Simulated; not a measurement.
# MoAs2, PBE +U with spin-orbit coupling: a self-consistent calculation at fixed positions

Program: an electronic-structure code (development build), plane waves with its own PAW datasets. The cell is a crystal's, with a point defect. It was generated, and needn't be a real material.

## Input

Lengths are in Å, energies in eV and positions fractional. Keys for the starting density, mixing and convergence are left out.

```yaml
crystal:
  lattice:
    - [3.349968, -0.014318, -0.05327]
    - [-1.740125, 2.901261, 3.353572]
    - [1.634643, -2.870027, 3.272981]
  atoms:
    - { symbol: Mo, position: [0.96421, 0.987497, 0.022217], spin: 2, spin_axis: [0.35154, -0.61722, 0.70388] }
    - { symbol: As, position: [0.323563, 0.090625, 0.421368] }
    - { symbol: As, position: [0.323752, 0.570423, 0.915382] }
kpoints:
  mp_grid: { grid: [6, 4, 4], shift: [0.5, 0.0, 0.5] }
magnetization:
  noncollinear: true
  spin_orbit: true
scf:
  occupations: { method: cold, width: 0.1102 }
hamiltonian:
  pseudopotentials: { kind: paw_fr }
  xc: pbe
  hubbard:
    projectors: all-electron-ortho-atomic
    sites: [{ species: Mo, l: d, u_eff: 0.93 }]
basis:
  ecutwfc: 420
```

## Result

- Free energy: -14667.9902 eV per cell, -4889.3301 eV per atom (its zero depends on the PAW datasets)
- Energy extrapolated to zero smearing: -14667.9903 eV per cell
- Valence electrons: 44
- k-points at the start of the run: 96
- Spin: spinor wavefunctions, with every site's spin moment under 0.01 μB

Electrons near each atom are the smooth valence density's integral over a sphere (radii in Å: Mo 1.40, As 1.40). The spheres may overlap, only waves up to 11 Å⁻¹ are summed, and the values aren't ionic charges.

| Atom | Electrons |
|---|---|
| Mo 1 | 12.78 |
| As 2 | 14.08 |
| As 3 | 14.03 |

Eigenvalues of the Hubbard occupation matrices (spin and orbital together):

- Mo 1 4d: 0.41 0.41 0.51 0.51 0.54 0.54 0.58 0.58 0.69 0.69

Long-wave Fourier components of the smooth valence density, as its integral over the cell times exp(-iG·r), in electrons:

| h k l | d, Å | Re | Im |
|---|---|---|---|
| 0 1 0 | 4.365 | 9.59 | -0.52 |
| 0 0 1 | 4.325 | 9.99 | -1.07 |
| 0 1 1 | 3.312 | -12.7 | -0.69 |
| 1 -1 0 | 3.027 | 8.94 | 1.19 |
| 1 0 1 | 2.951 | 7.84 | 0.67 |
| 1 -1 1 | 2.905 | -2.84 | 16.7 |
| 1 0 0 | 2.884 | -1.46 | -15.8 |
| 0 1 -1 | 2.878 | -3.04 | 18.2 |
| 1 -2 0 | 2.220 | 13.3 | -13.0 |
| 1 -1 -1 | 2.200 | 12.0 | 15.3 |
| 0 2 0 | 2.183 | 13.1 | -12.3 |
| 0 0 2 | 2.163 | 12.8 | 11.8 |
| 1 1 1 | 2.151 | 11.5 | 14.4 |
| 1 0 2 | 2.150 | 13.0 | -13.1 |

This state isn't known to be the ground state.
